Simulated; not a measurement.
# Ru2In4, PBE with spin-orbit coupling: a self-consistent calculation at fixed positions

Program: an electronic-structure code (development build), plane waves with its own PAW datasets. The cell is a known structure type with other elements put in, at an estimated volume. It was generated, and needn't be a real material.

## Input

Lengths are in Å, energies in eV and positions fractional. Keys for the starting density, mixing and convergence are left out.

```yaml
crystal:
  lattice:
    - [5.88140089, 0.0, 0.0]
    - [0.0, 6.59579865, 0.0]
    - [0.0, 0.0, 3.14160975]
  atoms:
    - { symbol: Ru, position: [0.0, 0.0, 0.0], spin: 2, spin_axis: [0.0, 0.0, 1.0] }
    - { symbol: Ru, position: [0.5, 0.5, 0.5], spin: 2, spin_axis: [0.0, 0.0, 1.0] }
    - { symbol: In, position: [0.1812, 0.359, 0.0] }
    - { symbol: In, position: [0.8188, 0.641, 0.0] }
    - { symbol: In, position: [0.6812, 0.141, 0.5] }
    - { symbol: In, position: [0.3188, 0.859, 0.5] }
kpoints:
  mp_grid: { grid: [3, 3, 6], shift: [0.0, 0.0, 0.5] }
magnetization:
  noncollinear: true
  spin_orbit: true
scf:
  occupations: { method: gaussian, width: 0.037 }
hamiltonian:
  pseudopotentials: { kind: paw_fr }
  xc: pbe
basis:
  ecutwfc: 420
```

## Result

- Free energy: -34156.6869 eV per cell, -5692.7811 eV per atom (its zero depends on the PAW datasets)
- Energy extrapolated to zero smearing: -34156.6843 eV per cell
- Valence electrons: 84
- k-points at the start of the run: 12
- Spin: spinor wavefunctions
- Total spin moment of the cell: about (0.0, 0.0, 0.5) μB

Electrons near each atom are the smooth valence density's integral over a sphere (radii in Å: Ru 1.40, In 1.40). The spheres may overlap, only waves up to 11 Å⁻¹ are summed, and the values aren't ionic charges. The spin moments are the program's own, under a smooth weight round each atom that overlaps its neighbours', so an atom can show some of a neighbour's spin and they needn't add up to the total.

| Atom | Electrons | Spin moment (x, y, z), μB |
|---|---|---|
| Ru 1 | 15.33 | 0.00, 0.00, 0.19 |
| Ru 2 | 15.33 | 0.00, 0.00, 0.19 |
| In 3 | 11.66 | 0.00, 0.00, 0.00 |
| In 4 | 11.66 | 0.00, 0.00, 0.00 |
| In 5 | 11.66 | 0.00, 0.00, 0.00 |
| In 6 | 11.66 | 0.00, 0.00, 0.00 |

Long-wave Fourier components of the smooth valence density, as its integral over the cell times exp(-iG·r), in electrons:

| h k l | d, Å | Re | Im |
|---|---|---|---|
| 1 1 0 | 4.390 | 14.8 | 0.00 |
| 1 -1 0 | 4.390 | 14.8 | 0.00 |
| 0 2 0 | 3.298 | 14.5 | 0.00 |
| 2 0 0 | 2.941 | -0.23 | 0.00 |
| 1 2 0 | 2.877 | 25.8 | 0.00 |
| 1 -2 0 | 2.877 | -25.8 | 0.00 |
| 0 1 1 | 2.836 | 0.26 | 0.00 |
| 0 1 -1 | 2.836 | 0.26 | 0.00 |
| 1 0 1 | 2.771 | 29.7 | 0.00 |
| 1 0 -1 | 2.771 | 29.7 | 0.00 |
| 2 1 0 | 2.686 | -16.0 | 0.00 |
| 2 -1 0 | 2.686 | 16.0 | 0.00 |
| 1 1 1 | 2.555 | -18.1 | 0.00 |
| 1 1 -1 | 2.555 | -18.1 | 0.00 |

This state isn't known to be the ground state.
